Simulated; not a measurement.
# Si8Ir6Sc2, r2SCAN: a self-consistent calculation at fixed positions

Program: an electronic-structure code (development build), plane waves with its own PAW datasets. The cell is a known structure type with other elements put in, at an estimated volume. It was generated, and needn't be a real material.

## Input

Lengths are in Å, energies in eV and positions fractional. Keys for the starting density, mixing and convergence are left out.

```yaml
crystal:
  lattice:
    - [8.516525, 0.0, 0.0]
    - [-4.258263, 7.375529, 0.0]
    - [0.0, 0.0, 3.869308]
  atoms:
    - { symbol: Si, position: [0.406, 0.46, 0.25] }
    - { symbol: Si, position: [0.946, 0.406, 0.75] }
    - { symbol: Si, position: [0.54, 0.946, 0.25] }
    - { symbol: Si, position: [0.594, 0.54, 0.75] }
    - { symbol: Si, position: [0.054, 0.594, 0.25] }
    - { symbol: Si, position: [0.46, 0.054, 0.75] }
    - { symbol: Ir, position: [0.0753, 0.3273, 0.25] }
    - { symbol: Ir, position: [0.748, 0.0753, 0.75] }
    - { symbol: Ir, position: [0.6727, 0.748, 0.25] }
    - { symbol: Ir, position: [0.9247, 0.6727, 0.75] }
    - { symbol: Ir, position: [0.252, 0.9247, 0.25] }
    - { symbol: Ir, position: [0.3273, 0.252, 0.75] }
    - { symbol: Sc, position: [0.6667, 0.3333, 0.25] }
    - { symbol: Sc, position: [0.3334, 0.6667, 0.75] }
    - { symbol: Si, position: [0.0, 0.0, 0.0] }
    - { symbol: Si, position: [0.0, 0.0, 0.5] }
kpoints:
  mp_grid: { grid: [3, 3, 5], shift: [0.0, 0.0, 0.0] }
magnetization:
  spin_polarized: false
scf:
  occupations: { method: cold, width: 0.0551 }
  lower_state_search: "off"
hamiltonian:
  pseudopotentials: { kind: paw }
  xc: r2scan
basis:
  ecutwfc: 500
```

## Result

- Free energy: -81091.6344 eV per cell, -5068.2272 eV per atom (its zero depends on the PAW datasets)
- Energy extrapolated to zero smearing: -81091.6334 eV per cell
- Valence electrons: 156
- k-points at the start of the run: 15
- Spin: not polarised

Electrons near each atom are the smooth valence density's integral over a sphere (radii in Å: Si 1.40, Ir 1.40, Sc 1.40). The spheres may overlap, only waves up to 11 Å⁻¹ are summed, and the values aren't ionic charges.

| Atom | Electrons |
|---|---|
| Si 1 | 4.08 |
| Si 2 | 4.08 |
| Si 3 | 4.08 |
| Si 4 | 4.08 |
| Si 5 | 4.08 |
| Si 6 | 4.08 |
| Ir 7 | 16.16 |
| Ir 8 | 16.16 |
| Ir 9 | 16.16 |
| Ir 10 | 16.16 |
| Ir 11 | 16.16 |
| Ir 12 | 16.16 |
| Sc 13 | 9.54 |
| Sc 14 | 9.54 |
| Si 15 | 4.37 |
| Si 16 | 4.37 |

Long-wave Fourier components of the smooth valence density, as its integral over the cell times exp(-iG·r), in electrons:

| h k l | d, Å | Re | Im |
|---|---|---|---|
| 0 1 0 | 7.375 | 3.87 | 0.00 |
| 1 -1 0 | 7.375 | 3.86 | 0.00 |
| 1 0 0 | 7.375 | 3.86 | 0.00 |
| 1 -2 0 | 4.258 | -16.0 | -0.01 |
| 1 1 0 | 4.258 | -16.0 | -0.01 |
| 2 -1 0 | 4.258 | -16.0 | -0.01 |
| 0 2 0 | 3.688 | -20.1 | 0.00 |
| 2 -2 0 | 3.688 | -20.1 | 0.00 |
| 2 0 0 | 3.688 | -20.1 | 0.00 |
| 0 1 1 | 3.426 | 2.64 | 0.00 |
| 0 1 -1 | 3.426 | -2.64 | 0.00 |
| 1 -1 1 | 3.426 | 2.64 | 0.00 |
| 1 -1 -1 | 3.426 | -2.64 | 0.00 |
| 1 0 1 | 3.426 | -2.64 | 0.00 |

This state isn't known to be the ground state.
